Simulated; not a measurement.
# Tb2Cu2Sb4, PBE: a self-consistent calculation at fixed positions

Program: an electronic-structure code (development build), plane waves with its own PAW datasets. The cell is a slab in vacuum. It was generated, and needn't be a real material.

## Input

Lengths are in Å, energies in eV and positions fractional. Keys for the starting density, mixing and convergence are left out.

```yaml
crystal:
  lattice:
    - [4.374059, 0.0, 0.0]
    - [-0.73729, 9.671819, 0.0]
    - [0.0, 0.0, 16.60845]
  atoms:
    - { symbol: Tb, position: [0.714651, 0.757411, 0.204454] }
    - { symbol: Tb, position: [0.249159, 0.256153, 0.060079] }
    - { symbol: Cu, position: [0.235089, 0.989557, 0.185895] }
    - { symbol: Cu, position: [0.771829, 0.011425, 0.060835] }
    - { symbol: Sb, position: [0.213044, 0.496428, 0.189471] }
    - { symbol: Sb, position: [0.756751, 0.518735, 0.075924] }
    - { symbol: Sb, position: [0.760957, 0.162941, 0.187336] }
    - { symbol: Sb, position: [0.247937, 0.855985, 0.067452] }
kpoints:
  mp_grid: { grid: [4, 2, 1], shift: [0.0, 0.0, 0.0] }
magnetization:
  spin_polarized: false
scf:
  occupations: { method: fermi_dirac }
  lower_state_search: "off"
hamiltonian:
  pseudopotentials: { kind: paw }
  xc: pbe
basis:
  ecutwfc: 420
```

## Result

- Free energy: -59066.0148 eV per cell, -7383.2518 eV per atom (its zero depends on the PAW datasets)
- Energy extrapolated to zero smearing: -59065.1214 eV per cell
- Valence electrons: 136
- k-points at the start of the run: 6
- Spin: not polarised

Electrons near each atom are the smooth valence density's integral over a sphere (radii in Å: Tb 1.40, Cu 1.40, Sb 1.40). The spheres may overlap, only waves up to 11 Å⁻¹ are summed, and the values aren't ionic charges.

| Atom | Electrons |
|---|---|
| Tb 1 | 16.84 |
| Tb 2 | 16.84 |
| Cu 3 | 18.55 |
| Cu 4 | 18.46 |
| Sb 5 | 13.11 |
| Sb 6 | 13.10 |
| Sb 7 | 13.11 |
| Sb 8 | 13.18 |

Long-wave Fourier components of the smooth valence density, as the integral over the cell of the density times exp(-iG·r), in electrons:

| h k l | d, Å | Re | Im |
|---|---|---|---|
| 0 0 1 | 16.608 | 84.9 | -89.0 |
| 0 1 0 | 9.672 | 24.9 | 0.25 |
| 0 1 1 | 8.358 | 21.6 | -20.2 |
| 0 1 -1 | 8.358 | 12.2 | 10.0 |
| 0 0 2 | 8.304 | -4.08 | -88.4 |
| 0 1 2 | 6.301 | 0.36 | -27.9 |
| 0 1 -2 | 6.301 | 3.47 | 4.67 |
| 0 0 3 | 5.536 | -32.2 | -28.3 |
| 0 2 0 | 4.836 | 18.7 | 1.08 |
| 0 1 3 | 4.805 | -15.0 | -13.3 |
| 0 1 -3 | 4.805 | 6.91 | -0.58 |
| 0 2 1 | 4.643 | 11.0 | -7.53 |
| 0 2 -1 | 4.643 | 16.6 | 16.0 |
| 1 0 0 | 4.361 | 4.72 | -0.19 |

This state isn't known to be the ground state. Spin polarisation was switched off, and a magnetic state may lie much lower.
